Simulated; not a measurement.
# Ca5Sb, r2SCAN: a self-consistent calculation at fixed positions

Program: an electronic-structure code (development build), plane waves with its own PAW datasets. The system is an isolated atom, molecule or cluster in a periodic box.

## Input

Lengths are in Å, energies in eV and positions fractional. Keys for the starting density, mixing and convergence are left out.

```yaml
crystal:
  lattice:
    - [14.362763, 0.0, 0.0]
    - [0.0, 14.510653, 0.0]
    - [0.0, 0.0, 13.708127]
  atoms:
    - { symbol: Ca, position: [0.449934018, 0.672412854, 0.49522427] }
    - { symbol: Ca, position: [0.604380498, 0.610190101, 0.653234668] }
    - { symbol: Sb, position: [0.47108414, 0.461997287, 0.562305527] }
    - { symbol: Ca, position: [0.33096022, 0.327587146, 0.650753059] }
    - { symbol: Ca, position: [0.66903978, 0.450183086, 0.499169672] }
    - { symbol: Ca, position: [0.51858311, 0.512713429, 0.346765332] }
kpoints:
  mp_grid: { grid: [1, 1, 1], shift: [0.0, 0.0, 0.0] }
magnetization:
  spin_polarized: false
scf:
  occupations: { method: fermi_dirac, width: 0.0707 }
  lower_state_search: "off"
hamiltonian:
  pseudopotentials: { kind: paw }
  xc: r2scan
total_charge: 1
basis:
  ecutwfc: 500
```

## Result

- Free energy: -15598.9223 eV per cell, -2599.8204 eV per atom (its zero depends on the PAW datasets)
- Energy extrapolated to zero smearing: -15598.7835 eV per cell
- Valence electrons: 64
- k-points at the start of the run: 1
- Spin: not polarised

Electrons near each atom are the smooth valence density's integral over a sphere (radii in Å: Ca 1.40, Sb 1.40). The spheres may overlap, only waves up to 11 Å⁻¹ are summed, and the values aren't ionic charges.

| Atom | Electrons |
|---|---|
| Ca 1 | 8.35 |
| Ca 2 | 8.35 |
| Sb 3 | 13.23 |
| Ca 4 | 8.23 |
| Ca 5 | 8.39 |
| Ca 6 | 8.37 |

Long-wave Fourier components of the smooth valence density, as its integral over the cell times exp(-iG·r), in electrons:

| h k l | d, Å | Re | Im |
|---|---|---|---|
| 0 1 0 | 14.511 | -49.0 | 0.60 |
| 1 0 0 | 14.363 | -49.7 | 1.47 |
| 0 0 1 | 13.708 | -48.8 | 12.8 |
| 1 1 0 | 10.208 | 32.6 | -9.86 |
| 1 -1 0 | 10.208 | 45.3 | -0.97 |
| 0 1 1 | 9.965 | 41.6 | -8.22 |
| 0 1 -1 | 9.965 | 33.9 | 5.55 |
| 1 0 1 | 9.916 | 42.0 | -9.26 |
| 1 0 -1 | 9.916 | 34.6 | 5.13 |
| 1 1 1 | 8.187 | -30.8 | 3.98 |
| 1 1 -1 | 8.187 | -25.2 | 13.1 |
| 1 -1 1 | 8.187 | -31.8 | 13.1 |
| 1 -1 -1 | 8.187 | -32.0 | -11.5 |
| 0 2 0 | 7.255 | 19.9 | 1.23 |

This state isn't known to be the ground state.
